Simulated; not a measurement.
# K4Fe3Mn, PBE: a self-consistent calculation at fixed positions

Program: an electronic-structure code (development build), plane waves with its own PAW datasets. The cell is a known structure type with other elements put in, at an estimated volume. It was generated, and needn't be a real material.

## Input

Lengths are in Å, energies in eV and positions fractional. Keys for the starting density, mixing and convergence are left out.

```yaml
crystal:
  lattice:
    - [6.107424, 0.0, 0.0]
    - [0.0, 6.107424, 0.0]
    - [0.0, 0.0, 6.107424]
  atoms:
    - { symbol: K, position: [0.0, 0.0, 0.0] }
    - { symbol: K, position: [0.5, 0.5, 0.0] }
    - { symbol: K, position: [0.5, 0.0, 0.5] }
    - { symbol: K, position: [0.0, 0.5, 0.5] }
    - { symbol: Fe, position: [0.0, 0.5, 0.0] }
    - { symbol: Fe, position: [0.0, 0.0, 0.5] }
    - { symbol: Fe, position: [0.5, 0.0, 0.0] }
    - { symbol: Mn, position: [0.5, 0.5, 0.5] }
kpoints:
  mp_grid: { grid: [3, 3, 3], shift: [0.0, 0.0, 0.0] }
magnetization:
  spin_polarized: false
scf:
  occupations: { method: fermi_dirac }
  lower_state_search: "off"
hamiltonian:
  pseudopotentials: { kind: paw }
  xc: pbe
basis:
  ecutwfc: 420
```

## Result

- Free energy: -23469.5969 eV per cell, -2933.6996 eV per atom (its zero depends on the PAW datasets)
- Energy extrapolated to zero smearing: -23468.7484 eV per cell
- Valence electrons: 99
- k-points at the start of the run: 4
- Spin: not polarised

Electrons near each atom are the smooth valence density's integral over a sphere (radii in Å: K 1.40, Fe 1.40, Mn 1.40). The spheres may overlap, only waves up to 11 Å⁻¹ are summed, and the values aren't ionic charges.

| Atom | Electrons |
|---|---|
| K 1 | 7.95 |
| K 2 | 7.96 |
| K 3 | 7.96 |
| K 4 | 7.96 |
| Fe 5 | 15.04 |
| Fe 6 | 15.04 |
| Fe 7 | 15.04 |
| Mn 8 | 13.92 |

Long-wave Fourier components of the smooth valence density, as its integral over the cell times exp(-iG·r), in electrons:

| h k l | d, Å | Re | Im |
|---|---|---|---|
| 0 0 1 | 6.107 | 1.07 | 0.00 |
| 0 1 0 | 6.107 | 1.07 | 0.00 |
| 1 0 0 | 6.107 | 1.07 | 0.00 |
| 0 1 1 | 4.319 | -1.08 | 0.00 |
| 0 1 -1 | 4.319 | -1.08 | 0.00 |
| 1 0 1 | 4.319 | -1.08 | 0.00 |
| 1 0 -1 | 4.319 | -1.08 | 0.00 |
| 1 1 0 | 4.319 | -1.08 | 0.00 |
| 1 -1 0 | 4.319 | -1.08 | 0.00 |
| 1 1 1 | 3.526 | -25.6 | 0.00 |
| 1 1 -1 | 3.526 | -25.6 | 0.00 |
| 1 -1 1 | 3.526 | -25.6 | 0.00 |
| 1 -1 -1 | 3.526 | -25.6 | 0.00 |
| 0 0 2 | 3.054 | 65.5 | 0.00 |

This state isn't known to be the ground state.
